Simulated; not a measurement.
# Ag2K4F8, r2SCAN: a self-consistent calculation at fixed positions

Program: an electronic-structure code (development build), plane waves with its own PAW datasets. The cell is strained, with displaced atoms. It was generated, and needn't be a real material.

## Input

Lengths are in Å, energies in eV and positions fractional. Keys for the starting density, mixing and convergence are left out.

```yaml
crystal:
  lattice:
    - [6.314615, -0.102191, -0.005856]
    - [3.261713, -6.433532, -0.070859]
    - [0.006097, -0.069221, -6.614208]
  atoms:
    - { symbol: Ag, position: [0.519214, 0.995984, 0.494255] }
    - { symbol: Ag, position: [0.998974, 9.9e-05, 0.006284] }
    - { symbol: K, position: [0.149098, 0.722592, 0.488888] }
    - { symbol: K, position: [0.3627, 0.295617, 0.973622] }
    - { symbol: K, position: [0.834462, 0.299606, 0.516192] }
    - { symbol: K, position: [0.630995, 0.733214, 0.028586] }
    - { symbol: F, position: [0.649994, 0.683842, 0.417843] }
    - { symbol: F, position: [0.84212, 0.314913, 0.921901] }
    - { symbol: F, position: [0.322073, 0.331775, 0.57375] }
    - { symbol: F, position: [0.161171, 0.686451, 0.070333] }
    - { symbol: F, position: [0.285942, 0.928621, 0.757981] }
    - { symbol: F, position: [0.217512, 0.050034, 0.254031] }
    - { symbol: F, position: [0.727603, 0.068563, 0.236978] }
    - { symbol: F, position: [0.781132, 0.94257, 0.758921] }
kpoints:
  mp_grid: { grid: [3, 3, 3], shift: [0.0, 0.5, 0.0] }
magnetization:
  spin_polarized: false
scf:
  occupations: { method: fermi_dirac, width: 0.0269 }
  lower_state_search: "off"
hamiltonian:
  pseudopotentials: { kind: paw }
  xc: r2scan
basis:
  ecutwfc: 500
```

## Result

- Free energy: -27863.9263 eV per cell, -1990.2805 eV per atom (its zero depends on the PAW datasets)
- Energy extrapolated to zero smearing: -27863.9151 eV per cell
- Valence electrons: 130
- k-points at the start of the run: 14
- Spin: not polarised

Electrons near each atom are the smooth valence density's integral over a sphere (radii in Å: Ag 1.40, K 1.40, F 0.96). The spheres may overlap, only waves up to 11 Å⁻¹ are summed, and the values aren't ionic charges.

| Atom | Electrons |
|---|---|
| Ag 1 | 17.83 |
| Ag 2 | 17.97 |
| K 3 | 7.82 |
| K 4 | 7.82 |
| K 5 | 7.82 |
| K 6 | 7.83 |
| F 7 | 6.71 |
| F 8 | 6.68 |
| F 9 | 6.68 |
| F 10 | 6.70 |
| F 11 | 6.67 |
| F 12 | 6.67 |
| F 13 | 6.69 |
| F 14 | 6.68 |

Long-wave Fourier components of the smooth valence density, as the integral over the cell of the density times exp(-iG·r), in electrons:

| h k l | d, Å | Re | Im |
|---|---|---|---|
| 0 0 1 | 6.613 | 1.00 | -1.13 |
| 0 1 0 | 6.379 | 41.1 | 1.66 |
| 1 1 0 | 5.732 | 3.08 | 1.54 |
| 1 0 0 | 5.586 | -1.06 | 1.70 |
| 0 1 1 | 4.640 | 6.57 | -2.16 |
| 0 1 -1 | 4.543 | -2.25 | 1.61 |
| 1 1 1 | 4.354 | 24.9 | -0.31 |
| 1 1 -1 | 4.309 | 28.0 | 0.59 |
| 1 0 -1 | 4.284 | 25.2 | -1.38 |
| 1 0 1 | 4.250 | 27.4 | -0.74 |
| 1 2 0 | 3.581 | 2.61 | -0.11 |
| 1 -1 0 | 3.475 | -1.60 | 3.81 |
| 0 0 2 | 3.307 | 38.0 | 0.69 |
| 0 2 0 | 3.189 | 8.47 | 5.04 |

This state isn't known to be the ground state.
